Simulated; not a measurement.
# K2Cu2S8Ho4, r2SCAN: a self-consistent calculation at fixed positions

Program: an electronic-structure code (development build), plane waves with its own PAW datasets. The cell is strained, with displaced atoms. It was generated, and needn't be a real material.

## Input

Lengths are in Å, energies in eV and positions fractional. Keys for the starting density, mixing and convergence are left out.

```yaml
crystal:
  lattice:
    - [3.9012, -8.2e-05, 0.000435]
    - [1.950739, -6.604813, -0.00085]
    - [-0.001508, -0.002185, -13.520279]
  atoms:
    - { symbol: K, position: [0.125757, 0.770924, 0.736585] }
    - { symbol: K, position: [0.855753, 0.216231, 0.243919] }
    - { symbol: Cu, position: [0.883326, 0.339369, 0.765354] }
    - { symbol: Cu, position: [0.202455, 0.681413, 0.245149] }
    - { symbol: S, position: [0.231547, 0.490844, 0.387707] }
    - { symbol: S, position: [0.743027, 0.518278, 0.879422] }
    - { symbol: S, position: [0.723295, 0.520311, 0.617712] }
    - { symbol: S, position: [0.265673, 0.484359, 0.122657] }
    - { symbol: Ho, position: [0.352427, 0.264722, 0.927967] }
    - { symbol: Ho, position: [0.576144, 0.706814, 0.437484] }
    - { symbol: Ho, position: [0.64671, 0.727711, 0.064558] }
    - { symbol: Ho, position: [0.351857, 0.27972, 0.551717] }
    - { symbol: S, position: [0.398908, 0.163515, 0.748612] }
    - { symbol: S, position: [0.551392, 0.842549, 0.234356] }
    - { symbol: S, position: [0.026904, 0.982968, 0.996481] }
    - { symbol: S, position: [0.986506, 0.026917, 0.508445] }
kpoints:
  mp_grid: { grid: [5, 3, 2], shift: [0.0, 0.5, 0.5] }
magnetization:
  spin_polarized: false
scf:
  occupations: { method: fermi_dirac }
  lower_state_search: standard
hamiltonian:
  pseudopotentials: { kind: paw }
  xc: r2scan
basis:
  ecutwfc: 500
```

## Result

- Free energy: -68931.7318 eV per cell, -4308.2332 eV per atom (its zero depends on the PAW datasets)
- Energy extrapolated to zero smearing: -68931.0396 eV per cell
- Valence electrons: 188
- k-points at the start of the run: 15
- Spin: not polarised

Electrons near each atom are the smooth valence density's integral over a sphere (radii in Å: K 1.40, Cu 1.40, S 1.32, Ho 1.40). The spheres may overlap, only waves up to 11 Å⁻¹ are summed, and the values aren't ionic charges.

| Atom | Electrons |
|---|---|
| K 1 | 7.86 |
| K 2 | 7.86 |
| Cu 3 | 19.45 |
| Cu 4 | 19.32 |
| S 5 | 5.65 |
| S 6 | 5.79 |
| S 7 | 5.52 |
| S 8 | 5.60 |
| Ho 9 | 18.96 |
| Ho 10 | 19.00 |
| Ho 11 | 19.03 |
| Ho 12 | 18.98 |
| S 13 | 5.67 |
| S 14 | 5.78 |
| S 15 | 5.39 |
| S 16 | 5.41 |

Long-wave Fourier components of the smooth valence density, as the integral over the cell of the density times exp(-iG·r), in electrons:

| h k l | d, Å | Re | Im |
|---|---|---|---|
| 0 0 1 | 13.520 | 1.10 | 0.05 |
| 0 0 2 | 6.760 | 3.90 | 1.99 |
| 0 1 0 | 6.605 | -31.8 | 0.78 |
| 0 1 1 | 5.935 | 53.9 | -0.52 |
| 0 1 -1 | 5.934 | -47.3 | 2.15 |
| 0 1 2 | 4.725 | 16.3 | -5.11 |
| 0 1 -2 | 4.723 | -0.83 | 1.15 |
| 0 0 3 | 4.507 | -13.9 | 0.50 |
| 1 1 0 | 3.741 | -10.7 | -9.86 |
| 1 0 0 | 3.741 | -16.8 | -10.8 |
| 0 1 3 | 3.723 | 38.2 | 14.8 |
| 0 1 -3 | 3.722 | -27.2 | 4.74 |
| 1 0 -1 | 3.606 | 11.1 | -3.95 |
| 1 1 -1 | 3.606 | -14.7 | 13.0 |

This state isn't known to be the ground state. Spin polarisation was switched off, and a magnetic state may lie much lower.
